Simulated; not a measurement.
# Se4Rb4Pt2, PBE: a self-consistent calculation at fixed positions

Program: an electronic-structure code (development build), plane waves with its own PAW datasets. The cell is a known structure type with other elements put in, then strained and with its atoms displaced. It was generated, and needn't be a real material.

## Input

Lengths are in Å, energies in eV and positions fractional. Keys for the starting density, mixing and convergence are left out.

```yaml
crystal:
  lattice:
    - [0.154592, 0.074015, 6.651712]
    - [7.211232, -0.033612, 0.169419]
    - [3.49638, 6.945462, -3.164069]
  atoms:
    - { symbol: Se, position: [0.895479, 0.30952, 0.797732] }
    - { symbol: Se, position: [0.099823, 0.710642, 0.211133] }
    - { symbol: Se, position: [0.595787, 0.077826, 0.214647] }
    - { symbol: Se, position: [0.409871, 0.89301, 0.81548] }
    - { symbol: Rb, position: [0.1493, 0.190861, 0.292458] }
    - { symbol: Rb, position: [0.861308, 0.805027, 0.722656] }
    - { symbol: Rb, position: [0.350735, 0.488128, 0.715432] }
    - { symbol: Rb, position: [0.638305, 0.53501, 0.285443] }
    - { symbol: Pt, position: [0.246075, 0.996463, 0.997071] }
    - { symbol: Pt, position: [0.755631, 0.002569, 0.999516] }
kpoints:
  mp_grid: { grid: [3, 3, 3], shift: [0.5, 0.5, 0.0] }
magnetization:
  spin_polarized: false
scf:
  occupations: { method: fermi_dirac }
  lower_state_search: "off"
hamiltonian:
  pseudopotentials: { kind: paw }
  xc: pbe
basis:
  ecutwfc: 420
```

## Result

- Free energy: -59997.7476 eV per cell, -5999.7748 eV per atom (its zero depends on the PAW datasets)
- Energy extrapolated to zero smearing: -59997.5794 eV per cell
- Valence electrons: 136
- k-points at the start of the run: 14
- Spin: not polarised

Electrons near each atom are the smooth valence density's integral over a sphere (radii in Å: Se 1.40, Rb 1.40, Pt 1.40). The spheres may overlap, only waves up to 11 Å⁻¹ are summed, and the values aren't ionic charges.

| Atom | Electrons |
|---|---|
| Se 1 | 14.96 |
| Se 2 | 15.00 |
| Se 3 | 14.96 |
| Se 4 | 15.04 |
| Rb 5 | 7.47 |
| Rb 6 | 7.47 |
| Rb 7 | 7.46 |
| Rb 8 | 7.47 |
| Pt 9 | 16.87 |
| Pt 10 | 16.87 |

Long-wave Fourier components of the smooth valence density, as the integral over the cell of the density times exp(-iG·r), in electrons:

| h k l | d, Å | Re | Im |
|---|---|---|---|
| 0 0 1 | 6.998 | 43.4 | -0.58 |
| 0 1 0 | 6.432 | 38.2 | 4.02 |
| 0 1 1 | 6.380 | 39.5 | -1.69 |
| 1 0 0 | 6.056 | -0.03 | 0.21 |
| 1 0 -1 | 5.951 | 1.02 | -1.02 |
| 1 1 0 | 5.003 | -0.76 | -1.37 |
| 1 -1 -1 | 4.774 | 0.78 | 1.81 |
| 1 1 1 | 4.089 | 27.4 | -1.33 |
| 1 1 -1 | 4.051 | -26.1 | -3.85 |
| 1 -1 0 | 3.986 | -27.0 | 1.52 |
| 0 1 -1 | 3.934 | 30.4 | 4.84 |
| 1 -1 -2 | 3.903 | 26.6 | 3.38 |
| 0 1 2 | 3.898 | 29.8 | 0.12 |
| 1 0 1 | 3.859 | -1.50 | 0.51 |

This state isn't known to be the ground state.
